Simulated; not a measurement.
# PdAl2, PBE +U: a self-consistent calculation at fixed positions

Program: an electronic-structure code (development build), plane waves with its own PAW datasets. The cell is a known structure type with other elements put in, then strained and with its atoms displaced. It was generated, and needn't be a real material.

## Input

Lengths are in Å, energies in eV and positions fractional. Keys for the starting density, mixing and convergence are left out.

```yaml
crystal:
  lattice:
    - [0.05284, 2.771485, 2.757735]
    - [2.974679, -0.100465, 2.91104]
    - [2.909094, 2.859204, -0.034879]
  atoms:
    - { symbol: Pd, position: [0.960193, 0.016109, 0.985107] }
    - { symbol: Al, position: [0.325361, 0.24201, 0.235985] }
    - { symbol: Al, position: [0.768748, 0.759492, 0.79213] }
kpoints:
  mp_grid: { grid: [6, 5, 5], shift: [0.5, 0.5, 0.5] }
magnetization:
  spin_polarized: false
scf:
  occupations: { method: cold, width: 0.1818 }
  lower_state_search: "off"
hamiltonian:
  pseudopotentials: { kind: paw }
  xc: pbe
  hubbard:
    projectors: all-electron-ortho-atomic
    sites: [{ species: Pd, l: d, u_eff: 2.39 }]
basis:
  ecutwfc: 420
```

## Result

- Free energy: -8047.1826 eV per cell, -2682.3942 eV per atom (its zero depends on the PAW datasets)
- Energy extrapolated to zero smearing: -8047.1825 eV per cell
- Valence electrons: 24
- k-points at the start of the run: 75
- Spin: not polarised

Electrons near each atom are the smooth valence density's integral over a sphere (radii in Å: Pd 1.40, Al 1.40). The spheres may overlap, only waves up to 11 Å⁻¹ are summed, and the values aren't ionic charges.

| Atom | Electrons |
|---|---|
| Pd 1 | 18.01 |
| Al 2 | 2.79 |
| Al 3 | 2.62 |

Eigenvalues of the Hubbard occupation matrices (for one spin):

- Pd 1 4d: 0.93 0.94 0.94 0.96 0.96

Long-wave Fourier components of the smooth valence density, as its integral over the cell times exp(-iG·r), in electrons:

| h k l | d, Å | Re | Im |
|---|---|---|---|
| 0 1 0 | 3.446 | 12.9 | -1.31 |
| 0 0 1 | 3.344 | 12.9 | 1.17 |
| 1 1 1 | 3.287 | 12.0 | 3.13 |
| 1 0 0 | 3.207 | 11.6 | 3.21 |
| 0 1 1 | 2.914 | 10.6 | -0.01 |
| 1 0 1 | 2.861 | 9.84 | 4.17 |
| 1 1 0 | 2.845 | 10.3 | 1.96 |
| 0 1 -1 | 2.087 | 7.50 | -1.51 |
| 1 2 1 | 2.079 | 7.47 | 1.17 |
| 1 -1 0 | 2.044 | 6.86 | 2.67 |
| 1 1 2 | 2.039 | 6.93 | 2.58 |
| 1 0 -1 | 1.995 | 6.97 | 1.21 |
| 2 1 1 | 1.954 | 5.94 | 3.51 |
| 0 2 1 | 1.783 | 6.05 | -0.65 |

This state isn't known to be the ground state.
